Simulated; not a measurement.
# ZrGa6, PBE: a self-consistent calculation at fixed positions

Program: an electronic-structure code (development build), plane waves with its own PAW datasets. The cell is a known structure type with other elements put in, then strained and with its atoms displaced. It was generated, and needn't be a real material.

## Input

Lengths are in Å, energies in eV and positions fractional. Keys for the starting density, mixing and convergence are left out.

```yaml
crystal:
  lattice:
    - [4.9419, 0.101323, -0.03371]
    - [0.101323, 5.146432, -0.02764]
    - [-0.03371, -0.02764, 5.014082]
  atoms:
    - { symbol: Zr, position: [0.026738, 0.99537, 0.988437] }
    - { symbol: Ga, position: [0.495325, 0.505814, 0.215115] }
    - { symbol: Ga, position: [0.504776, 0.482315, 0.788859] }
    - { symbol: Ga, position: [0.218059, 0.474775, 0.477173] }
    - { symbol: Ga, position: [0.810204, 0.487508, 0.49849] }
    - { symbol: Ga, position: [0.507124, 0.21623, 0.497746] }
    - { symbol: Ga, position: [0.49448, 0.788776, 0.500337] }
kpoints:
  mp_grid: { grid: [4, 4, 4], shift: [0.5, 0.5, 0.5] }
magnetization:
  spin_polarized: false
scf:
  occupations: { method: fermi_dirac, width: 0.1471 }
  lower_state_search: "off"
hamiltonian:
  pseudopotentials: { kind: paw }
  xc: pbe
basis:
  ecutwfc: 420
```

## Result

- Free energy: -26862.2641 eV per cell, -3837.4663 eV per atom (its zero depends on the PAW datasets)
- Energy extrapolated to zero smearing: -26862.0673 eV per cell
- Valence electrons: 90
- k-points at the start of the run: 32
- Spin: not polarised

Electrons near each atom are the smooth valence density's integral over a sphere (radii in Å: Zr 1.40, Ga 1.40). The spheres may overlap, only waves up to 11 Å⁻¹ are summed, and the values aren't ionic charges.

| Atom | Electrons |
|---|---|
| Zr 1 | 9.72 |
| Ga 2 | 14.01 |
| Ga 3 | 13.69 |
| Ga 4 | 14.24 |
| Ga 5 | 13.72 |
| Ga 6 | 14.00 |
| Ga 7 | 13.43 |

Long-wave Fourier components of the smooth valence density, as its integral over the cell times exp(-iG·r), in electrons:

| h k l | d, Å | Re | Im |
|---|---|---|---|
| 0 1 0 | 5.143 | -30.9 | -3.33 |
| 0 0 1 | 5.013 | -30.8 | -1.26 |
| 1 0 0 | 4.939 | -29.7 | -1.94 |
| 1 1 0 | 3.636 | 16.7 | -0.36 |
| 0 1 -1 | 3.609 | 16.6 | 0.32 |
| 0 1 1 | 3.571 | 18.5 | 4.53 |
| 1 0 -1 | 3.542 | 18.1 | -1.21 |
| 1 0 1 | 3.495 | 14.5 | -0.48 |
| 1 -1 0 | 3.493 | 16.3 | -1.14 |
| 1 1 -1 | 2.967 | 18.5 | -1.30 |
| 1 1 1 | 2.920 | 19.3 | 0.36 |
| 1 -1 -1 | 2.869 | 15.5 | -2.41 |
| 1 -1 1 | 2.863 | 21.3 | -1.63 |
| 0 2 0 | 2.571 | 22.5 | 5.90 |

This state isn't known to be the ground state.
